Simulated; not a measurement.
# PbVO3, PBE0: a self-consistent calculation at fixed positions

Program: an electronic-structure code (development build), plane waves with its own PAW datasets. The cell is a known structure type with other elements put in, at an estimated volume. It was generated, and needn't be a real material.

## Input

Lengths are in Å, energies in eV and positions fractional. Keys for the starting density, mixing and convergence are left out.

```yaml
crystal:
  lattice:
    - [3.93284708, 0.0, 0.0]
    - [0.0, 3.93284708, 0.0]
    - [0.0, 0.0, 3.99835643]
  atoms:
    - { symbol: Pb, position: [0.0, 0.0, 0.0], spin: 0.0 }
    - { symbol: V, position: [0.5, 0.5, 0.523], spin: 2.0 }
    - { symbol: O, position: [0.5, 0.5, 0.061], spin: 0.0 }
    - { symbol: O, position: [0.5, 0.0, 0.563], spin: 0.0 }
    - { symbol: O, position: [0.0, 0.5, 0.563], spin: 0.0 }
kpoints:
  mp_grid: { grid: [5, 5, 5], shift: [0, 0, 0] }
magnetization:
  spin_polarized: true
scf:
  occupations: { method: fermi_dirac }
hamiltonian:
  pseudopotentials: { kind: paw }
  xc: pbe0
basis:
  ecutwfc: 420
```

## Result

- Free energy: -16521.9658 eV per cell, -3304.3932 eV per atom (its zero depends on the PAW datasets)
- Energy extrapolated to zero smearing: -16521.9658 eV per cell
- Valence electrons: 45
- k-points at the start of the run: 18
- Spin: collinear
- Total spin moment of the cell: about 1.0 μB

Electrons near each atom are the smooth valence density's integral over a sphere (radii in Å: Pb 1.40, V 1.40, O 0.95). The spheres may overlap, only waves up to 11 Å⁻¹ are summed, and the values aren't ionic charges. The spin moments are the program's own, from other spheres that don't overlap.

| Atom | Electrons | Spin moment, μB |
|---|---|---|
| Pb 1 | 11.75 | 0.00 |
| V 2 | 12.94 | 0.79 |
| O 3 | 5.70 | -0.05 |
| O 4 | 5.72 | 0.01 |
| O 5 | 5.72 | 0.01 |

Long-wave Fourier components of the smooth valence density, as its integral over the cell times exp(-iG·r), in electrons:

| h k l | d, Å | Re | Im |
|---|---|---|---|
| 0 0 1 | 3.998 | -4.90 | 3.39 |
| 0 1 0 | 3.933 | -5.30 | 0.00 |
| 1 0 0 | 3.933 | -5.30 | 0.00 |
| 0 1 1 | 2.804 | 10.5 | 0.52 |
| 0 1 -1 | 2.804 | 10.6 | -0.50 |
| 1 0 1 | 2.804 | 10.5 | 0.52 |
| 1 0 -1 | 2.804 | 10.6 | -0.50 |
| 1 1 0 | 2.781 | 10.2 | 0.00 |
| 1 -1 0 | 2.781 | 10.2 | 0.00 |
| 1 1 1 | 2.283 | 8.92 | -3.24 |
| 1 1 -1 | 2.283 | 8.84 | 3.22 |
| 1 -1 1 | 2.283 | 8.86 | -3.22 |
| 1 -1 -1 | 2.283 | 8.86 | 3.22 |
| 0 0 2 | 1.999 | 16.2 | -8.10 |

This state isn't known to be the ground state. A hybrid can settle in a wrong state on a partly filled d or f shell, so these values are doubtful.
